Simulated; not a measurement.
# S2Cu4N4, PBE: a self-consistent calculation at fixed positions

Program: an electronic-structure code (development build), plane waves with its own PAW datasets. The cell is a known structure type with other elements put in, at an estimated volume. It was generated, and needn't be a real material.

## Input

Lengths are in Å, energies in eV and positions fractional. Keys for the starting density, mixing and convergence are left out.

```yaml
crystal:
  lattice:
    - [4.754697, 2.930101, 0.0]
    - [4.754697, -2.930101, 0.0]
    - [0.0, 0.0, -5.185183]
  atoms:
    - { symbol: S, position: [0.217, 0.783, 0.77] }
    - { symbol: S, position: [0.783, 0.217, 0.27] }
    - { symbol: Cu, position: [0.326, 0.032, 0.703] }
    - { symbol: Cu, position: [0.674, 0.968, 0.203] }
    - { symbol: Cu, position: [0.968, 0.674, 0.703] }
    - { symbol: Cu, position: [0.032, 0.326, 0.203] }
    - { symbol: "N", position: [0.3419, 0.0879, 0.36] }
    - { symbol: "N", position: [0.6581, 0.9121, 0.86] }
    - { symbol: "N", position: [0.9121, 0.6581, 0.36] }
    - { symbol: "N", position: [0.0879, 0.3419, 0.86] }
kpoints:
  mp_grid: { grid: [4, 4, 4], shift: [0.5, 0.5, 0.0] }
magnetization:
  spin_polarized: false
scf:
  occupations: { method: fermi_dirac, width: 0.0371 }
  lower_state_search: "off"
hamiltonian:
  pseudopotentials: { kind: paw }
  xc: pbe
basis:
  ecutwfc: 420
```

## Result

- Free energy: -29823.1168 eV per cell, -2982.3117 eV per atom (its zero depends on the PAW datasets)
- Energy extrapolated to zero smearing: -29823.0986 eV per cell
- Valence electrons: 108
- k-points at the start of the run: 18
- Spin: not polarised

Electrons near each atom are the smooth valence density's integral over a sphere (radii in Å: S 1.32, Cu 1.40, N 1.02). The spheres may overlap, only waves up to 11 Å⁻¹ are summed, and the values aren't ionic charges.

| Atom | Electrons |
|---|---|
| S 1 | 6.59 |
| S 2 | 6.59 |
| Cu 3 | 20.36 |
| Cu 4 | 20.36 |
| Cu 5 | 20.36 |
| Cu 6 | 20.36 |
| N 7 | 4.83 |
| N 8 | 4.83 |
| N 9 | 4.83 |
| N 10 | 4.83 |

Long-wave Fourier components of the smooth valence density, as its integral over the cell times exp(-iG·r), in electrons:

| h k l | d, Å | Re | Im |
|---|---|---|---|
| 0 1 0 | 4.989 | 22.1 | 0.00 |
| 1 0 0 | 4.989 | 22.1 | 0.00 |
| 1 1 0 | 4.755 | -48.8 | 0.00 |
| 0 1 1 | 3.595 | -25.0 | -6.93 |
| 0 1 -1 | 3.595 | 25.0 | -6.93 |
| 1 0 1 | 3.595 | 25.0 | 6.93 |
| 1 0 -1 | 3.595 | -25.0 | 6.93 |
| 1 -1 0 | 2.930 | -20.5 | 0.00 |
| 1 2 0 | 2.788 | -37.0 | 0.00 |
| 2 1 0 | 2.788 | -37.0 | 0.00 |
| 0 0 2 | 2.593 | -50.5 | -17.4 |
| 1 -1 1 | 2.551 | 41.6 | 21.9 |
| 1 -1 -1 | 2.551 | -41.6 | 21.9 |
| 0 2 0 | 2.494 | 5.97 | 0.00 |

This state isn't known to be the ground state.
